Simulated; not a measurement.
# Sn4Gd2, PBE +U: a self-consistent calculation at fixed positions

Program: an electronic-structure code (development build), plane waves with its own PAW datasets. The cell is a known structure type with other elements put in, at an estimated volume. It was generated, and needn't be a real material.

## Input

Lengths are in Å, energies in eV and positions fractional. Keys for the starting density, mixing and convergence are left out.

```yaml
crystal:
  lattice:
    - [4.38243536, 0.0, 0.0]
    - [2.19121817, -8.37700149, 0.0]
    - [0.0, 0.0, -4.29995229]
  atoms:
    - { symbol: Sn, position: [0.4401, 0.1198, 0.75] }
    - { symbol: Sn, position: [0.5599, 0.8802, 0.25] }
    - { symbol: Sn, position: [0.7492, 0.5016, 0.75] }
    - { symbol: Sn, position: [0.2508, 0.4984, 0.25] }
    - { symbol: Gd, position: [0.1034, 0.7932, 0.75] }
    - { symbol: Gd, position: [0.8966, 0.2068, 0.25] }
kpoints:
  mp_grid: { grid: [4, 2, 4], shift: [0.5, 0.0, 0.0] }
magnetization:
  spin_polarized: true
scf:
  occupations: { method: fermi_dirac, width: 0.0627 }
hamiltonian:
  pseudopotentials: { kind: paw }
  xc: pbe
  hubbard:
    projectors: all-electron-ortho-atomic
    sites: [{ species: Gd, l: f, u_eff: 2.05 }]
basis:
  ecutwfc: 420
```

## Result

- Free energy: -42764.6630 eV per cell, -7127.4438 eV per atom (its zero depends on the PAW datasets)
- Energy extrapolated to zero smearing: -42764.6446 eV per cell
- Valence electrons: 92
- k-points at the start of the run: 16 (the crystal's symmetry wasn't imposed)
- Spin: collinear
- Total spin moment of the cell: about 0.0 μB

Electrons near each atom are the smooth valence density's integral over a sphere (radii in Å: Sn 1.40, Gd 1.40). The spheres may overlap, only waves up to 11 Å⁻¹ are summed, and the values aren't ionic charges. The spin moments are the program's own, from other spheres that don't overlap.

| Atom | Electrons | Spin moment, μB |
|---|---|---|
| Sn 1 | 12.34 | 0.01 |
| Sn 2 | 12.34 | -0.01 |
| Sn 3 | 12.27 | -0.01 |
| Sn 4 | 12.27 | 0.01 |
| Gd 5 | 15.73 | 7.10 |
| Gd 6 | 15.73 | -7.10 |

Long-wave Fourier components of the smooth valence density, as its integral over the cell times exp(-iG·r), in electrons:

| h k l | d, Å | Re | Im |
|---|---|---|---|
| 0 1 0 | 8.377 | 1.88 | 0.00 |
| 1 1 0 | 4.240 | 1.62 | 0.00 |
| 1 0 0 | 4.240 | 1.60 | 0.00 |
| 0 2 0 | 4.189 | -0.57 | 0.00 |
| 0 1 1 | 3.825 | -10.7 | 0.00 |
| 0 1 -1 | 3.825 | 10.7 | 0.00 |
| 1 2 0 | 3.448 | -16.0 | 0.00 |
| 1 -1 0 | 3.448 | -16.0 | 0.00 |
| 1 1 1 | 3.019 | -2.19 | 0.00 |
| 1 1 -1 | 3.019 | 2.19 | 0.00 |
| 1 0 1 | 3.019 | 2.17 | 0.00 |
| 1 0 -1 | 3.019 | -2.17 | 0.00 |
| 0 2 1 | 3.000 | 5.97 | 0.00 |
| 0 2 -1 | 3.000 | -5.97 | 0.00 |

This state isn't known to be the ground state.
